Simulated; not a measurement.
# Y3Ga, PBE: a self-consistent calculation at fixed positions

Program: an electronic-structure code (development build), plane waves with its own PAW datasets. The cell is a known structure type with other elements put in, then strained and with its atoms displaced. It was generated, and needn't be a real material.

## Input

Lengths are in Å, energies in eV and positions fractional. Keys for the starting density, mixing and convergence are left out.

```yaml
crystal:
  lattice:
    - [5.265777, 0.01571, -0.01802]
    - [0.01571, 5.287192, -0.025571]
    - [-0.01802, -0.025571, 5.286601]
  atoms:
    - { symbol: "Y", position: [0.990644, 0.505359, 0.502101] }
    - { symbol: "Y", position: [0.506214, 0.993934, 0.514571] }
    - { symbol: "Y", position: [0.488981, 0.500656, 0.001361] }
    - { symbol: Ga, position: [0.991196, 0.001162, 0.983148] }
kpoints:
  mp_grid: { grid: [4, 4, 4], shift: [0.0, 0.0, 0.0] }
magnetization:
  spin_polarized: false
scf:
  occupations: { method: tetrahedron }
  lower_state_search: "off"
hamiltonian:
  pseudopotentials: { kind: paw }
  xc: pbe
basis:
  ecutwfc: 420
```

## Result

- Free energy: -15328.5979 eV per cell, -3832.1495 eV per atom (its zero depends on the PAW datasets)
- Valence electrons: 46
- k-points at the start of the run: 36
- Spin: not polarised

Electrons near each atom are the smooth valence density's integral over a sphere (radii in Å: Y 1.40, Ga 1.40). The spheres may overlap, only waves up to 11 Å⁻¹ are summed, and the values aren't ionic charges.

| Atom | Electrons |
|---|---|
| Y 1 | 8.73 |
| Y 2 | 8.72 |
| Y 3 | 8.74 |
| Ga 4 | 11.61 |

Long-wave Fourier components of the smooth valence density, as its integral over the cell times exp(-iG·r), in electrons:

| h k l | d, Å | Re | Im |
|---|---|---|---|
| 0 1 0 | 5.287 | 3.15 | 0.56 |
| 0 0 1 | 5.286 | 3.12 | 2.01 |
| 1 0 0 | 5.266 | 3.15 | 0.88 |
| 0 1 -1 | 3.756 | 3.73 | -2.13 |
| 1 0 -1 | 3.743 | 3.76 | -1.13 |
| 1 1 0 | 3.742 | 3.72 | 0.73 |
| 0 1 1 | 3.720 | 3.71 | 1.10 |
| 1 -1 0 | 3.720 | 3.77 | 1.00 |
| 1 0 1 | 3.718 | 3.59 | 0.10 |
| 1 1 -1 | 3.071 | 24.9 | 0.54 |
| 1 -1 1 | 3.045 | 24.5 | 1.40 |
| 1 -1 -1 | 3.039 | 24.7 | 0.66 |
| 1 1 1 | 3.038 | 24.6 | 1.27 |
| 0 2 0 | 2.643 | 21.7 | -0.13 |

This state isn't known to be the ground state.
